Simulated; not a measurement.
# Ge3SnLa4, PBE: a self-consistent calculation at fixed positions

Program: an electronic-structure code (development build), plane waves with its own PAW datasets. The cell is a crystal's, with a point defect. It was generated, and needn't be a real material.

## Input

Lengths are in Å, energies in eV and positions fractional. Keys for the starting density, mixing and convergence are left out.

```yaml
crystal:
  lattice:
    - [4.466776, 0.004954, 7.2e-05]
    - [2.225908, -6.744809, -0.000254]
    - [-0.000106, -0.000284, -6.592772]
  atoms:
    - { symbol: Ge, position: [0.382085, 0.192442, 0.435492] }
    - { symbol: Ge, position: [0.616858, 0.780663, 0.957654] }
    - { symbol: Sn, position: [0.588379, 0.809746, 0.565891] }
    - { symbol: Ge, position: [0.395503, 0.209273, 0.07425] }
    - { symbol: La, position: [0.048757, 0.893763, 0.257214] }
    - { symbol: La, position: [0.977649, 0.092991, 0.745943] }
    - { symbol: La, position: [0.237418, 0.522932, 0.765754] }
    - { symbol: La, position: [0.781157, 0.430784, 0.238362] }
kpoints:
  mp_grid: { grid: [4, 3, 3], shift: [0.5, 0.0, 0.5] }
magnetization:
  spin_polarized: false
scf:
  occupations: { method: fermi_dirac }
  lower_state_search: "off"
hamiltonian:
  pseudopotentials: { kind: paw }
  xc: pbe
basis:
  ecutwfc: 420
```

## Result

- Free energy: -43914.8732 eV per cell, -5489.3592 eV per atom (its zero depends on the PAW datasets)
- Energy extrapolated to zero smearing: -43914.8025 eV per cell
- Valence electrons: 100
- k-points at the start of the run: 18
- Spin: not polarised

Electrons near each atom are the smooth valence density's integral over a sphere (radii in Å: Ge 1.40, Sn 1.40, La 1.40). The spheres may overlap, only waves up to 11 Å⁻¹ are summed, and the values aren't ionic charges.

| Atom | Electrons |
|---|---|
| Ge 1 | 13.22 |
| Ge 2 | 13.09 |
| Sn 3 | 12.58 |
| Ge 4 | 13.19 |
| La 5 | 8.36 |
| La 6 | 8.33 |
| La 7 | 8.32 |
| La 8 | 8.35 |

Long-wave Fourier components of the smooth valence density, as its integral over the cell times exp(-iG·r), in electrons:

| h k l | d, Å | Re | Im |
|---|---|---|---|
| 0 1 0 | 6.747 | 12.4 | -2.17 |
| 0 0 1 | 6.593 | 1.66 | -2.52 |
| 0 1 1 | 4.716 | -16.8 | 0.59 |
| 0 1 -1 | 4.715 | 8.24 | 2.58 |
| 1 0 0 | 4.243 | -20.7 | -2.67 |
| 1 1 0 | 4.238 | -23.1 | -1.28 |
| 1 0 -1 | 3.568 | 0.65 | 1.89 |
| 1 0 1 | 3.568 | -2.47 | 4.27 |
| 1 1 -1 | 3.565 | -2.89 | -0.70 |
| 1 1 1 | 3.565 | 2.18 | 1.69 |
| 0 2 0 | 3.374 | -22.4 | 0.71 |
| 0 0 2 | 3.296 | 9.80 | -1.74 |
| 1 -1 0 | 3.173 | 16.6 | -1.54 |
| 1 2 0 | 3.166 | 12.6 | 1.04 |

This state isn't known to be the ground state.
